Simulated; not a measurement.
# ZrSe2, PBEsol with spin-orbit coupling: a self-consistent calculation at fixed positions

Program: an electronic-structure code (development build), plane waves with its own PAW datasets. The cell is a known structure type with other elements put in, then strained and with its atoms displaced. It was generated, and needn't be a real material.

## Input

Lengths are in Å, energies in eV and positions fractional. Keys for the starting density, mixing and convergence are left out.

```yaml
crystal:
  lattice:
    - [1.952612, 3.456429, 0.019788]
    - [-1.930916, 3.443903, -0.086308]
    - [0.170981, -0.061893, 6.416117]
  atoms:
    - { symbol: Zr, position: [0.045602, 0.933388, 0.036196] }
    - { symbol: Se, position: [0.376442, 0.325262, 0.244096] }
    - { symbol: Se, position: [0.646449, 0.623702, 0.754507] }
kpoints:
  mp_grid: { grid: [5, 5, 3], shift: [0.0, 0.5, 0.0] }
magnetization:
  noncollinear: true
  spin_orbit: true
scf:
  occupations: { method: fermi_dirac }
hamiltonian:
  pseudopotentials: { kind: paw_fr }
  xc: pbesol
basis:
  ecutwfc: 420
```

## Result

- Free energy: -14981.5971 eV per cell, -4993.8657 eV per atom (its zero depends on the PAW datasets)
- Energy extrapolated to zero smearing: -14981.5956 eV per cell
- Valence electrons: 44
- k-points at the start of the run: 38
- Spin: spinor wavefunctions, with every site's spin moment under 0.01 μB

Electrons near each atom are the smooth valence density's integral over a sphere (radii in Å: Zr 1.40, Se 1.40). The spheres may overlap, only waves up to 11 Å⁻¹ are summed, and the values aren't ionic charges.

| Atom | Electrons |
|---|---|
| Zr 1 | 9.92 |
| Se 2 | 15.17 |
| Se 3 | 14.91 |

Long-wave Fourier components of the smooth valence density, as its integral over the cell times exp(-iG·r), in electrons:

| h k l | d, Å | Re | Im |
|---|---|---|---|
| 0 0 1 | 6.408 | 10.6 | -2.14 |
| 1 1 0 | 3.450 | 1.64 | 0.47 |
| 1 0 0 | 3.392 | -9.15 | -0.79 |
| 0 1 0 | 3.371 | -7.65 | 0.48 |
| 0 0 2 | 3.204 | -17.0 | -2.97 |
| 1 1 -1 | 3.063 | -16.1 | 0.28 |
| 0 1 -1 | 3.055 | 21.8 | 6.21 |
| 1 0 1 | 3.046 | -11.8 | -1.78 |
| 1 1 1 | 3.013 | 27.0 | 1.42 |
| 1 0 -1 | 2.952 | 21.2 | -1.57 |
| 0 1 1 | 2.916 | -11.9 | -1.77 |
| 0 1 -2 | 2.391 | 14.5 | 5.13 |
| 1 0 2 | 2.374 | 14.2 | -3.59 |
| 1 1 -2 | 2.371 | 6.09 | 2.52 |

This state isn't known to be the ground state.
